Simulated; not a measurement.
# Sb4P4O20, a composed functional: a self-consistent calculation at fixed positions

Program: an electronic-structure code (development build), plane waves with its own PAW datasets. The cell is a slab in vacuum. It was generated, and needn't be a real material.

## Input

Lengths are in Å, energies in eV and positions fractional. Keys for the starting density, mixing and convergence are left out.

```yaml
crystal:
  lattice:
    - [5.381809, 0.0, 0.0]
    - [-0.823132, 5.110324, 0.0]
    - [0.0, 0.0, 22.218566]
  atoms:
    - { symbol: Sb, position: [0.249138, 0.257251, 0.157229] }
    - { symbol: Sb, position: [0.684631, 0.731498, 0.450048] }
    - { symbol: Sb, position: [0.018233, 0.027886, 0.015498] }
    - { symbol: Sb, position: [0.472406, 0.489668, 0.305313] }
    - { symbol: P, position: [0.458816, 0.794447, 0.087572] }
    - { symbol: P, position: [0.915208, 0.281066, 0.374427] }
    - { symbol: P, position: [0.019368, 0.705852, 0.232647] }
    - { symbol: P, position: [0.471882, 0.188925, 0.524861] }
    - { symbol: O, position: [0.264065, 0.741953, 0.267167] }
    - { symbol: O, position: [0.728259, 0.22825, 0.554294] }
    - { symbol: O, position: [0.983683, 0.449451, 0.197945] }
    - { symbol: O, position: [0.412423, 0.933315, 0.486584] }
    - { symbol: O, position: [0.223082, 0.782511, 0.051987] }
    - { symbol: O, position: [0.646488, 0.247642, 0.341482] }
    - { symbol: O, position: [0.468398, 0.08194, 0.123043] }
    - { symbol: O, position: [0.928026, 0.546985, 0.406649] }
    - { symbol: O, position: [0.7033, 0.800921, 0.04583] }
    - { symbol: O, position: [0.137216, 0.299638, 0.330525] }
    - { symbol: O, position: [0.461488, 0.580996, 0.128841] }
    - { symbol: O, position: [0.918937, 0.094122, 0.420724] }
    - { symbol: O, position: [0.778383, 0.705454, 0.27896] }
    - { symbol: O, position: [0.219808, 0.200509, 0.567076] }
    - { symbol: O, position: [0.993636, 0.946124, 0.189296] }
    - { symbol: O, position: [0.505006, 0.392389, 0.480898] }
    - { symbol: O, position: [0.052613, 0.229086, 0.087182] }
    - { symbol: O, position: [0.479207, 0.721877, 0.377823] }
    - { symbol: O, position: [0.437846, 0.297774, 0.228766] }
    - { symbol: O, position: [0.887625, 0.768265, 0.521104] }
kpoints:
  mp_grid: { grid: [4, 4, 1], shift: [0.5, 0.5, 0.0] }
magnetization:
  spin_polarized: false
scf:
  occupations: { method: fermi_dirac, width: 0.0259 }
  lower_state_search: "off"
hamiltonian:
  pseudopotentials: { kind: paw }
  xc:
    exchange: { pbe: { weight: 1.0, kappa: 1.036, mu: 0.2597 } }
    correlation: pbe
basis:
  ecutwfc: 420
```

## Result

- Free energy: -40570.6292 eV per cell, -1448.9510 eV per atom (its zero depends on the PAW datasets)
- Energy extrapolated to zero smearing: -40570.6031 eV per cell
- Valence electrons: 200
- k-points at the start of the run: 8
- Spin: not polarised

Electrons near each atom are the smooth valence density's integral over a sphere (radii in Å: Sb 1.40, P 1.39, O 0.95). The spheres may overlap, only waves up to 11 Å⁻¹ are summed, and the values aren't ionic charges.

| Atom | Electrons |
|---|---|
| Sb 1 | 14.39 |
| Sb 2 | 13.70 |
| Sb 3 | 13.39 |
| Sb 4 | 13.99 |
| P 5 | 9.59 |
| P 6 | 10.11 |
| P 7 | 9.13 |
| P 8 | 9.84 |
| O 9 | 5.97 |
| O 10 | 5.70 |
| O 11 | 5.94 |
| O 12 | 5.86 |
| O 13 | 6.02 |
| O 14 | 5.96 |
| O 15 | 5.98 |
| O 16 | 5.97 |
| O 17 | 5.87 |
| O 18 | 5.97 |
| O 19 | 6.07 |
| O 20 | 6.03 |
| O 21 | 5.87 |
| O 22 | 5.51 |
| O 23 | 5.86 |
| O 24 | 6.09 |
| O 25 | 5.86 |
| O 26 | 5.74 |
| O 27 | 5.82 |
| O 28 | 5.43 |

Long-wave Fourier components of the smooth valence density, as the integral over the cell of the density times exp(-iG·r), in electrons:

| h k l | d, Å | Re | Im |
|---|---|---|---|
| 0 0 1 | 22.219 | -21.6 | -103 |
| 0 0 2 | 11.109 | 22.8 | -10.8 |
| 0 0 3 | 7.406 | -13.2 | -20.0 |
| 0 0 4 | 5.555 | 11.8 | -15.6 |
| 1 0 0 | 5.313 | -5.66 | -4.79 |
| 1 0 1 | 5.168 | 9.14 | -20.8 |
| 1 0 -1 | 5.168 | 30.3 | -34.3 |
| 0 1 0 | 5.110 | -0.73 | -5.33 |
| 0 1 1 | 4.980 | 16.9 | 18.2 |
| 0 1 -1 | 4.980 | 19.7 | -17.5 |
| 1 0 2 | 4.793 | -21.0 | 11.3 |
| 1 0 -2 | 4.793 | 31.8 | 24.1 |
| 0 1 2 | 4.643 | 16.5 | -9.46 |
| 0 1 -2 | 4.643 | 46.7 | 28.6 |

This state isn't known to be the ground state.
